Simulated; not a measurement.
# Si2Cd6, PBE: a self-consistent calculation at fixed positions

Program: an electronic-structure code (development build), plane waves with its own PAW datasets. The cell is a known structure type with other elements put in, then strained and with its atoms displaced. It was generated, and needn't be a real material.

## Input

Lengths are in Å, energies in eV and positions fractional. Keys for the starting density, mixing and convergence are left out.

```yaml
crystal:
  lattice:
    - [5.664649, 0.033119, 0.016186]
    - [0.033119, 5.626588, -0.04391]
    - [0.016186, -0.04391, 5.620683]
  atoms:
    - { symbol: Si, position: [0.052505, 0.997175, 0.066256] }
    - { symbol: Si, position: [0.512988, 0.53844, 0.514444] }
    - { symbol: Cd, position: [0.20197, 0.991725, 0.512415] }
    - { symbol: Cd, position: [0.437574, 0.757641, 0.948469] }
    - { symbol: Cd, position: [0.781111, 0.027651, 0.489503] }
    - { symbol: Cd, position: [0.518727, 0.276402, 0.001894] }
    - { symbol: Cd, position: [0.969626, 0.490756, 0.708455] }
    - { symbol: Cd, position: [0.03593, 0.474034, 0.239294] }
kpoints:
  mp_grid: { grid: [3, 3, 3], shift: [0.5, 0.0, 0.5] }
magnetization:
  spin_polarized: false
scf:
  occupations: { method: fermi_dirac }
  lower_state_search: "off"
hamiltonian:
  pseudopotentials: { kind: paw }
  xc: pbe
basis:
  ecutwfc: 420
```

## Result

- Free energy: -50794.8722 eV per cell, -6349.3590 eV per atom (its zero depends on the PAW datasets)
- Energy extrapolated to zero smearing: -50794.8247 eV per cell
- Valence electrons: 128
- k-points at the start of the run: 14
- Spin: not polarised

Electrons near each atom are the smooth valence density's integral over a sphere (radii in Å: Si 1.40, Cd 1.40). The spheres may overlap, only waves up to 11 Å⁻¹ are summed, and the values aren't ionic charges.

| Atom | Electrons |
|---|---|
| Si 1 | 3.04 |
| Si 2 | 2.92 |
| Cd 3 | 18.86 |
| Cd 4 | 18.78 |
| Cd 5 | 18.81 |
| Cd 6 | 18.67 |
| Cd 7 | 18.73 |
| Cd 8 | 18.74 |

Long-wave Fourier components of the smooth valence density, as its integral over the cell times exp(-iG·r), in electrons:

| h k l | d, Å | Re | Im |
|---|---|---|---|
| 1 0 0 | 5.664 | 9.21 | -5.47 |
| 0 1 0 | 5.626 | -2.00 | -5.06 |
| 0 0 1 | 5.620 | -4.40 | 4.17 |
| 1 1 0 | 4.015 | -6.40 | -3.90 |
| 0 1 -1 | 4.008 | -19.2 | 1.08 |
| 1 0 1 | 4.001 | -39.0 | -11.6 |
| 1 0 -1 | 3.978 | -33.9 | -0.46 |
| 1 -1 0 | 3.968 | -28.0 | 2.53 |
| 0 1 1 | 3.945 | -33.3 | 0.76 |
| 1 1 -1 | 3.278 | -9.45 | 0.04 |
| 1 -1 1 | 3.265 | -1.54 | -4.75 |
| 1 1 1 | 3.256 | 11.4 | 4.02 |
| 1 -1 -1 | 3.219 | -10.9 | 0.32 |
| 2 0 0 | 2.832 | 24.2 | 2.25 |

This state isn't known to be the ground state.
